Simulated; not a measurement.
# Zn2HO4, PBE: a self-consistent calculation at fixed positions

Program: an electronic-structure code (development build), plane waves with its own PAW datasets. The cell is a known structure type with other elements put in, at an estimated volume. It was generated, and needn't be a real material.

## Input

Lengths are in Å, energies in eV and positions fractional. Keys for the starting density, mixing and convergence are left out.

```yaml
crystal:
  lattice:
    - [0.0, 3.349756, 0.0]
    - [3.349756, 0.0, 0.0]
    - [1.674878, 1.674878, -5.080606]
  atoms:
    - { symbol: Zn, position: [0.35, 0.35, 0.3] }
    - { symbol: Zn, position: [0.65, 0.65, 0.7] }
    - { symbol: H, position: [0.0, 0.0, 0.0] }
    - { symbol: O, position: [0.75, 0.25, 0.5] }
    - { symbol: O, position: [0.25, 0.75, 0.5] }
    - { symbol: O, position: [0.5, 0.0, 0.0] }
    - { symbol: O, position: [0.0, 0.5, 0.0] }
kpoints:
  mp_grid: { grid: [6, 6, 4], shift: [0.5, 0.5, 0.0] }
magnetization:
  spin_polarized: false
scf:
  occupations: { method: fermi_dirac }
  lower_state_search: "off"
hamiltonian:
  pseudopotentials: { kind: paw }
  xc: pbe
basis:
  ecutwfc: 420
```

## Result

- Free energy: -8914.2514 eV per cell, -1273.4645 eV per atom (its zero depends on the PAW datasets)
- Energy extrapolated to zero smearing: -8914.1455 eV per cell
- Valence electrons: 49
- k-points at the start of the run: 45
- Spin: not polarised

Electrons near each atom are the smooth valence density's integral over a sphere (radii in Å: Zn 1.40, H 0.66, O 0.95). The spheres may overlap, only waves up to 11 Å⁻¹ are summed, and the values aren't ionic charges.

| Atom | Electrons |
|---|---|
| Zn 1 | 12.08 |
| Zn 2 | 12.08 |
| H 3 | 0.42 |
| O 4 | 5.66 |
| O 5 | 5.66 |
| O 6 | 5.45 |
| O 7 | 5.45 |

Long-wave Fourier components of the smooth valence density, as its integral over the cell times exp(-iG·r), in electrons:

| h k l | d, Å | Re | Im |
|---|---|---|---|
| 0 0 1 | 5.081 | -5.65 | 0.00 |
| 0 1 0 | 3.181 | -9.62 | 0.00 |
| 0 1 1 | 3.181 | -9.62 | 0.00 |
| 1 0 0 | 3.181 | -9.62 | 0.00 |
| 1 0 1 | 3.181 | -9.62 | 0.00 |
| 0 0 2 | 2.540 | 3.56 | 0.00 |
| 0 1 2 | 2.382 | 14.3 | 0.00 |
| 0 1 -1 | 2.382 | 14.3 | 0.00 |
| 1 0 2 | 2.382 | 14.3 | 0.00 |
| 1 0 -1 | 2.382 | 14.3 | 0.00 |
| 1 1 1 | 2.369 | 0.25 | 0.00 |
| 1 -1 0 | 2.369 | 0.25 | 0.00 |
| 1 1 0 | 2.147 | -3.83 | 0.00 |
| 1 1 2 | 2.147 | -3.83 | 0.00 |

This state isn't known to be the ground state.
